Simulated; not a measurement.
# O4AsSi, a composed functional: a self-consistent calculation at fixed positions

Program: an electronic-structure code (development build), plane waves with its own PAW datasets. The cell is a crystal's, with a point defect. It was generated, and needn't be a real material.

## Input

Lengths are in Å, energies in eV and positions fractional. Keys for the starting density, mixing and convergence are left out.

```yaml
crystal:
  lattice:
    - [0.016734, 4.709024, -0.014413]
    - [4.662399, 0.016734, -0.017951]
    - [2.353261, 2.373875, -3.603081]
  atoms:
    - { symbol: O, position: [0.409392, 0.290252, 0.73013] }
    - { symbol: O, position: [0.716958, 0.141838, 0.260147] }
    - { symbol: O, position: [0.860995, 0.980365, 0.729783] }
    - { symbol: O, position: [0.027087, 0.598384, 0.258541] }
    - { symbol: As, position: [0.995827, 0.007773, 0.992193] }
    - { symbol: Si, position: [0.75472, 0.257196, 0.490368] }
kpoints:
  mp_grid: { grid: [5, 5, 5], shift: [0.5, 0.5, 0.5] }
magnetization:
  spin_polarized: false
scf:
  occupations: { method: gaussian, width: 0.016 }
  lower_state_search: "off"
hamiltonian:
  pseudopotentials: { kind: paw }
  xc: { exchange: slater, correlation: pbe }
basis:
  ecutwfc: 420
```

## Result

- Free energy: -7519.6836 eV per cell, -1253.2806 eV per atom (its zero depends on the PAW datasets)
- Energy extrapolated to zero smearing: -7519.6827 eV per cell
- Valence electrons: 43
- k-points at the start of the run: 63
- Spin: not polarised

Electrons near each atom are the smooth valence density's integral over a sphere (radii in Å: O 0.95, As 1.40, Si 1.40). The spheres may overlap, only waves up to 11 Å⁻¹ are summed, and the values aren't ionic charges.

| Atom | Electrons |
|---|---|
| O 1 | 5.91 |
| O 2 | 5.94 |
| O 3 | 5.92 |
| O 4 | 5.92 |
| As 5 | 16.08 |
| Si 6 | 9.02 |

Long-wave Fourier components of the smooth valence density, as its integral over the cell times exp(-iG·r), in electrons:

| h k l | d, Å | Re | Im |
|---|---|---|---|
| 1 0 1 | 3.948 | 14.2 | -6.24 |
| 1 0 0 | 3.926 | 14.2 | 7.22 |
| 0 1 1 | 3.923 | 14.0 | 7.00 |
| 0 1 0 | 3.896 | 13.9 | -7.48 |
| 0 0 1 | 3.587 | 7.55 | 0.41 |
| 1 1 1 | 3.325 | 7.63 | 0.27 |
| 1 -1 0 | 3.301 | 7.59 | 0.86 |
| 1 1 2 | 2.450 | 9.49 | -11.8 |
| 1 -1 -1 | 2.430 | 8.59 | -12.2 |
| 1 -1 1 | 2.428 | 8.67 | 13.4 |
| 1 1 0 | 2.427 | 9.57 | 12.2 |
| 2 0 1 | 2.354 | -0.90 | 0.92 |
| 0 2 1 | 2.331 | -0.95 | -0.42 |
| 1 0 2 | 2.137 | 5.46 | -1.82 |

This state isn't known to be the ground state.
